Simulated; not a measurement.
# Cl6Y4F2, r2SCAN: a self-consistent calculation at fixed positions

Program: an electronic-structure code (development build), plane waves with its own PAW datasets. The cell is a known structure type with other elements put in, at an estimated volume, with no exact symmetry. It was generated, and needn't be a real material.

## Input

Lengths are in Å, energies in eV and positions fractional. Keys for the starting density, mixing and convergence are left out.

```yaml
crystal:
  lattice:
    - [-0.0483275, 3.828465, -0.1107039]
    - [7.97331265, -2.00978415, 0.15459059]
    - [-3.05319882, 2.20594108, -9.25103653]
  atoms:
    - { symbol: Cl, position: [0.756616, 0.655474, 0.118741] }
    - { symbol: Cl, position: [0.229735, 0.329584, 0.886895] }
    - { symbol: Cl, position: [0.945607, 0.62469, 0.726148] }
    - { symbol: Cl, position: [0.067499, 0.36468, 0.26504] }
    - { symbol: Cl, position: [0.653283, 0.820418, 0.490744] }
    - { symbol: Cl, position: [0.347953, 0.184452, 0.510752] }
    - { symbol: "Y", position: [0.141989, 0.97725, 0.702365] }
    - { symbol: "Y", position: [0.870808, 0.025086, 0.291854] }
    - { symbol: F, position: [0.576183, 0.985683, 0.83209] }
    - { symbol: F, position: [0.463441, 0.006558, 0.167062] }
    - { symbol: "Y", position: [0.389895, 0.76388, 0.942712] }
    - { symbol: "Y", position: [0.594577, 0.220178, 0.053236] }
kpoints:
  mp_grid: { grid: [5, 3, 2], shift: [0.0, 0.0, 0.0] }
magnetization:
  spin_polarized: false
scf:
  occupations: { method: fermi_dirac }
  lower_state_search: "off"
hamiltonian:
  pseudopotentials: { kind: paw }
  xc: r2scan
basis:
  ecutwfc: 500
```

## Result

- Free energy: -23584.3504 eV per cell, -1965.3625 eV per atom (its zero depends on the PAW datasets)
- Energy extrapolated to zero smearing: -23584.2149 eV per cell
- Valence electrons: 100
- k-points at the start of the run: 16
- Spin: not polarised

Electrons near each atom are the smooth valence density's integral over a sphere (radii in Å: Cl 1.28, Y 1.40, F 0.96). The spheres may overlap, only waves up to 11 Å⁻¹ are summed, and the values aren't ionic charges.

| Atom | Electrons |
|---|---|
| Cl 1 | 6.26 |
| Cl 2 | 6.28 |
| Cl 3 | 6.25 |
| Cl 4 | 6.27 |
| Cl 5 | 6.27 |
| Cl 6 | 6.26 |
| Y 7 | 8.85 |
| Y 8 | 8.87 |
| F 9 | 6.81 |
| F 10 | 6.81 |
| Y 11 | 8.83 |
| Y 12 | 8.87 |

Long-wave Fourier components of the smooth valence density, as its integral over the cell times exp(-iG·r), in electrons:

| h k l | d, Å | Re | Im |
|---|---|---|---|
| 0 0 1 | 9.146 | 14.9 | 0.00 |
| 0 1 0 | 7.519 | 24.6 | -0.35 |
| 0 1 -1 | 7.033 | 6.06 | -0.10 |
| 0 1 1 | 5.059 | -13.1 | -0.41 |
| 0 1 -2 | 4.630 | -6.86 | -0.14 |
| 0 0 2 | 4.573 | -5.77 | -0.94 |
| 0 2 -1 | 3.957 | -4.48 | -0.89 |
| 0 2 0 | 3.760 | 1.20 | -1.14 |
| 1 -1 1 | 3.735 | -5.78 | 0.60 |
| 1 0 0 | 3.645 | -8.62 | 0.26 |
| 1 0 1 | 3.610 | -1.16 | 0.68 |
| 1 -1 0 | 3.544 | -4.14 | 1.59 |
| 0 2 -2 | 3.516 | -18.3 | 0.97 |
| 0 1 2 | 3.443 | -5.78 | -0.31 |

This state isn't known to be the ground state.
